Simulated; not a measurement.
# SmCl2, r2SCAN +U: a self-consistent calculation at fixed positions

Program: an electronic-structure code (development build), plane waves with its own PAW datasets. The cell is a known structure type with other elements put in, at an estimated volume. It was generated, and needn't be a real material.

## Input

Lengths are in Å, energies in eV and positions fractional. Keys for the starting density, mixing and convergence are left out.

```yaml
crystal:
  lattice:
    - [0.0, 3.41117159, 3.41117159]
    - [3.41117159, 0.0, 3.41117159]
    - [3.41117159, 3.41117159, 0.0]
  atoms:
    - { symbol: Sm, position: [0.0, 0.0, 0.0], spin: 6.0 }
    - { symbol: Cl, position: [0.25, 0.25, 0.25] }
    - { symbol: Cl, position: [0.75, 0.75, 0.75] }
kpoints:
  mp_grid: { grid: [5, 5, 5], shift: [0.0, 0.0, 0.0] }
magnetization:
  spin_polarized: true
scf:
  occupations: { method: gaussian, width: 0.0115 }
hamiltonian:
  pseudopotentials: { kind: paw }
  xc: r2scan
  hubbard:
    projectors: all-electron-ortho-atomic
    sites: [{ species: Sm, l: f, u_eff: 7.26 }]
basis:
  ecutwfc: 500
```

## Result

- Free energy: -10433.2198 eV per cell, -3477.7399 eV per atom (its zero depends on the PAW datasets)
- Energy extrapolated to zero smearing: -10433.2198 eV per cell
- Valence electrons: 30
- k-points at the start of the run: 10
- Spin: collinear
- Total spin moment of the cell: about 6.0 μB

Electrons near each atom are the smooth valence density's integral over a sphere (radii in Å: Sm 1.40, Cl 1.28). The spheres may overlap, only waves up to 11 Å⁻¹ are summed, and the values aren't ionic charges. The spin moments are the program's own, from other spheres that don't overlap.

| Atom | Electrons | Spin moment, μB |
|---|---|---|
| Sm 1 | 13.78 | 5.91 |
| Cl 2 | 6.31 | -0.02 |
| Cl 3 | 6.31 | -0.02 |

Eigenvalues of the Hubbard occupation matrices (spin up; spin down):

- Sm 1 4f: 0.01 1.00 1.00 1.00 1.00 1.00 1.00; 0.00 0.00 0.00 0.00 0.00 0.00 0.00

Long-wave Fourier components of the smooth valence density, as the integral over the cell of the density times exp(-iG·r), in electrons:

| h k l | d, Å | Re | Im |
|---|---|---|---|
| 1 1 1 | 3.939 | 10.9 | 0.00 |
| 0 1 0 | 3.939 | 10.9 | 0.00 |
| 1 0 0 | 3.939 | 10.9 | 0.00 |
| 0 0 1 | 3.939 | 10.9 | 0.00 |
| 0 1 1 | 3.411 | 1.51 | 0.00 |
| 1 0 1 | 3.411 | 1.51 | 0.00 |
| 1 1 0 | 3.411 | 1.51 | 0.00 |
| 0 1 -1 | 2.412 | 11.8 | 0.00 |
| 1 0 -1 | 2.412 | 11.8 | 0.00 |
| 1 1 2 | 2.412 | 11.8 | 0.00 |
| 1 2 1 | 2.412 | 11.8 | 0.00 |
| 1 -1 0 | 2.412 | 11.8 | 0.00 |
| 2 1 1 | 2.412 | 11.8 | 0.00 |
| 0 1 2 | 2.057 | 5.59 | 0.00 |

This state isn't known to be the ground state. An open f shell has many self-consistent states, and a run often ends in a higher one.
